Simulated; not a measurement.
# Cu3Ca3Zn2P4MgSn, a composed functional: a self-consistent calculation at fixed positions

Program: an electronic-structure code (development build), plane waves with its own PAW datasets. The cell is a stack of two films. It was generated, and needn't be a real material.

## Input

Lengths are in Å, energies in eV and positions fractional. Keys for the starting density, mixing and convergence are left out.

```yaml
crystal:
  lattice:
    - [4.222337, -0.029932, 0.042127]
    - [-2.085245, -3.597536, -0.0095]
    - [0.176563, -0.055964, 18.148212]
  atoms:
    - { symbol: Cu, position: [0.012511, 0.696246, 0.155218] }
    - { symbol: Cu, position: [0.718578, 0.962699, 0.716913] }
    - { symbol: Ca, position: [0.439869, 0.2816, 0.053307] }
    - { symbol: Zn, position: [0.988649, 0.576907, 0.465694] }
    - { symbol: Zn, position: [0.651956, 0.85397, 0.381421] }
    - { symbol: P, position: [0.048026, 0.629578, 0.707203] }
    - { symbol: P, position: [0.715627, 0.941873, 0.158627] }
    - { symbol: Ca, position: [0.409199, 0.302031, 0.247233] }
    - { symbol: Ca, position: [0.35621, 0.300773, 0.599238] }
    - { symbol: P, position: [0.003063, 0.570569, 0.342976] }
    - { symbol: P, position: [0.774746, 0.97248, 0.509256] }
    - { symbol: Mg, position: [0.406416, 0.548295, 0.928573] }
    - { symbol: Sn, position: [0.780642, 0.199861, 0.87389] }
    - { symbol: Cu, position: [0.115057, 0.888642, 0.817472] }
kpoints:
  mp_grid: { grid: [5, 5, 1], shift: [0.5, 0.0, 0.0] }
magnetization:
  spin_polarized: false
scf:
  occupations: { method: gaussian, width: 0.1182 }
  lower_state_search: "off"
hamiltonian:
  pseudopotentials: { kind: paw }
  xc: { exchange: r2scan, correlation: pbesol }
basis:
  ecutwfc: 500
```

## Result

- Free energy: -43072.0471 eV per cell, -3076.5748 eV per atom (its zero depends on the PAW datasets)
- Energy extrapolated to zero smearing: -43072.0356 eV per cell
- Valence electrons: 155
- k-points at the start of the run: 13
- Spin: not polarised

Electrons near each atom are the smooth valence density's integral over a sphere (radii in Å: Cu 1.40, Ca 1.40, Zn 1.40, P 1.39, Mg 1.40, Sn 1.40). The spheres may overlap, only waves up to 11 Å⁻¹ are summed, and the values aren't ionic charges.

| Atom | Electrons |
|---|---|
| Cu 1 | 18.94 |
| Cu 2 | 18.56 |
| Ca 3 | 8.46 |
| Zn 4 | 11.54 |
| Zn 5 | 11.36 |
| P 6 | 4.67 |
| P 7 | 5.03 |
| Ca 8 | 8.52 |
| Ca 9 | 8.42 |
| P 10 | 4.74 |
| P 11 | 4.73 |
| Mg 12 | 9.24 |
| Sn 13 | 12.54 |
| Cu 14 | 18.73 |

Long-wave Fourier components of the smooth valence density, as its integral over the cell times exp(-iG·r), in electrons:

| h k l | d, Å | Re | Im |
|---|---|---|---|
| 0 0 1 | 18.145 | 7.94 | 13.1 |
| 0 0 2 | 9.073 | -20.9 | 8.44 |
| 0 0 3 | 6.048 | -27.0 | -15.4 |
| 0 0 4 | 4.536 | -15.5 | 15.6 |
| 1 0 0 | 3.667 | 13.2 | 10.6 |
| 0 0 5 | 3.629 | -4.14 | 4.98 |
| 1 -1 0 | 3.623 | -0.77 | -8.44 |
| 0 1 0 | 3.612 | 10.8 | 19.4 |
| 1 0 1 | 3.609 | -5.30 | -10.1 |
| 1 0 -1 | 3.581 | 4.08 | -11.3 |
| 1 -1 1 | 3.562 | -15.0 | -13.3 |
| 0 1 1 | 3.547 | 5.07 | 22.4 |
| 1 -1 -1 | 3.543 | 17.2 | -15.1 |
| 0 1 -1 | 3.539 | -6.88 | -30.6 |

This state isn't known to be the ground state.
